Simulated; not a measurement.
# F6KVCs2, a composed functional: a self-consistent calculation at fixed positions

Program: an electronic-structure code (development build), plane waves with its own PAW datasets. The cell matches entry 1534152 of the Crystallography Open Database, at 1.032 times its volume per atom.

## Input

Lengths are in Å, energies in eV and positions fractional. Keys for the starting density, mixing and convergence are left out.

```yaml
crystal:
  lattice:
    - [0.0, 4.57097, 4.57097]
    - [4.57097, 0.0, 4.57097]
    - [4.57097, 4.57097, 0.0]
  atoms:
    - { symbol: F, position: [0.785, 0.215, 0.215] }
    - { symbol: F, position: [0.215, 0.785, 0.215] }
    - { symbol: F, position: [0.215, 0.785, 0.785] }
    - { symbol: F, position: [0.785, 0.215, 0.785] }
    - { symbol: F, position: [0.215, 0.215, 0.785] }
    - { symbol: F, position: [0.785, 0.785, 0.215] }
    - { symbol: K, position: [0.5, 0.5, 0.5] }
    - { symbol: V, position: [0.0, 0.0, 0.0] }
    - { symbol: Cs, position: [0.25, 0.25, 0.25] }
    - { symbol: Cs, position: [0.75, 0.75, 0.75] }
kpoints:
  mp_grid: { grid: [4, 4, 4], shift: [0.0, 0.0, 0.0] }
magnetization:
  spin_polarized: false
scf:
  occupations: { method: fermi_dirac }
  lower_state_search: "off"
hamiltonian:
  pseudopotentials: { kind: paw }
  xc: { exchange: pbe, correlation: vwn5 }
basis:
  ecutwfc: 420
```

## Result

- Free energy: -20883.9264 eV per cell, -2088.3926 eV per atom (its zero depends on the PAW datasets)
- Energy extrapolated to zero smearing: -20883.7368 eV per cell
- Valence electrons: 82
- k-points at the start of the run: 8
- Spin: not polarised

Electrons near each atom are the smooth valence density's integral over a sphere (radii in Å: F 0.96, K 1.40, V 1.40, Cs 1.40). The spheres may overlap, only waves up to 11 Å⁻¹ are summed, and the values aren't ionic charges.

| Atom | Electrons |
|---|---|
| F 1 | 6.73 |
| F 2 | 6.73 |
| F 3 | 6.73 |
| F 4 | 6.73 |
| F 5 | 6.73 |
| F 6 | 6.73 |
| K 7 | 7.89 |
| V 8 | 12.76 |
| Cs 9 | 6.71 |
| Cs 10 | 6.71 |

Long-wave Fourier components of the smooth valence density, as its integral over the cell times exp(-iG·r), in electrons:

| h k l | d, Å | Re | Im |
|---|---|---|---|
| 0 0 1 | 5.278 | 12.3 | 0.00 |
| 0 1 0 | 5.278 | 12.3 | 0.00 |
| 1 0 0 | 5.278 | 12.3 | 0.00 |
| 1 1 1 | 5.278 | 12.3 | 0.00 |
| 0 1 1 | 4.571 | 20.2 | 0.00 |
| 1 0 1 | 4.571 | 20.2 | 0.00 |
| 1 1 0 | 4.571 | 20.2 | 0.00 |
| 1 2 1 | 3.232 | 11.6 | 0.00 |
| 2 1 1 | 3.232 | 11.6 | 0.00 |
| 0 1 -1 | 3.232 | 11.6 | 0.00 |
| 1 0 -1 | 3.232 | 11.6 | 0.00 |
| 1 1 2 | 3.232 | 11.6 | 0.00 |
| 1 -1 0 | 3.232 | 11.6 | 0.00 |
| 0 1 2 | 2.756 | 1.19 | 0.00 |

This state isn't known to be the ground state.
